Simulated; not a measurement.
# Au3Pd, a composed functional +U: a self-consistent calculation at fixed positions

Program: an electronic-structure code (development build), plane waves with its own PAW datasets. The cell is a known structure type with other elements put in, at an estimated volume. It was generated, and needn't be a real material.

## Input

Lengths are in Å, energies in eV and positions fractional. Keys for the starting density, mixing and convergence are left out.

```yaml
crystal:
  lattice:
    - [4.12633, 0.0, 0.0]
    - [0.0, 4.12633, 0.0]
    - [0.0, 0.0, 4.12633]
  atoms:
    - { symbol: Au, position: [0.0, 0.5, 0.5] }
    - { symbol: Au, position: [0.5, 0.0, 0.5] }
    - { symbol: Au, position: [0.5, 0.5, 0.0] }
    - { symbol: Pd, position: [0.0, 0.0, 0.0] }
kpoints:
  mp_grid: { grid: [4, 4, 4], shift: [0.0, 0.0, 0.0] }
magnetization:
  spin_polarized: false
scf:
  occupations: { method: fermi_dirac }
  lower_state_search: "off"
hamiltonian:
  pseudopotentials: { kind: paw }
  xc: { exchange: { slater: 0.9, b88: 0.1 }, correlation: pbe }
  hubbard:
    projectors: all-electron-ortho-atomic
    sites: [{ species: Pd, l: d, u_eff: 2.33 }]
basis:
  ecutwfc: 420
```

## Result

- Free energy: -45254.2761 eV per cell, -11313.5690 eV per atom (its zero depends on the PAW datasets)
- Energy extrapolated to zero smearing: -45254.2555 eV per cell
- Valence electrons: 75
- k-points at the start of the run: 10
- Spin: not polarised

Electrons near each atom are the smooth valence density's integral over a sphere (radii in Å: Au 1.40, Pd 1.40). The spheres may overlap, only waves up to 11 Å⁻¹ are summed, and the values aren't ionic charges.

| Atom | Electrons |
|---|---|
| Au 1 | 17.74 |
| Au 2 | 17.74 |
| Au 3 | 17.74 |
| Pd 4 | 17.19 |

Eigenvalues of the Hubbard occupation matrices (for one spin):

- Pd 4 4d: 0.94 0.94 0.94 0.97 0.97

Long-wave Fourier components of the smooth valence density, as its integral over the cell times exp(-iG·r), in electrons:

| h k l | d, Å | Re | Im |
|---|---|---|---|
| 0 0 1 | 4.126 | -0.32 | 0.00 |
| 0 1 0 | 4.126 | -0.32 | 0.00 |
| 1 0 0 | 4.126 | -0.32 | 0.00 |
| 1 1 1 | 2.382 | 36.5 | 0.00 |
| 1 1 -1 | 2.382 | 36.5 | 0.00 |
| 1 -1 1 | 2.382 | 36.5 | 0.00 |
| 1 -1 -1 | 2.382 | 36.5 | 0.00 |
| 0 0 2 | 2.063 | 29.9 | 0.00 |
| 0 2 0 | 2.063 | 29.9 | 0.00 |
| 2 0 0 | 2.063 | 29.9 | 0.00 |
| 0 1 2 | 1.845 | 0.41 | 0.00 |
| 0 1 -2 | 1.845 | 0.41 | 0.00 |
| 0 2 1 | 1.845 | 0.41 | 0.00 |
| 0 2 -1 | 1.845 | 0.41 | 0.00 |

This state isn't known to be the ground state.
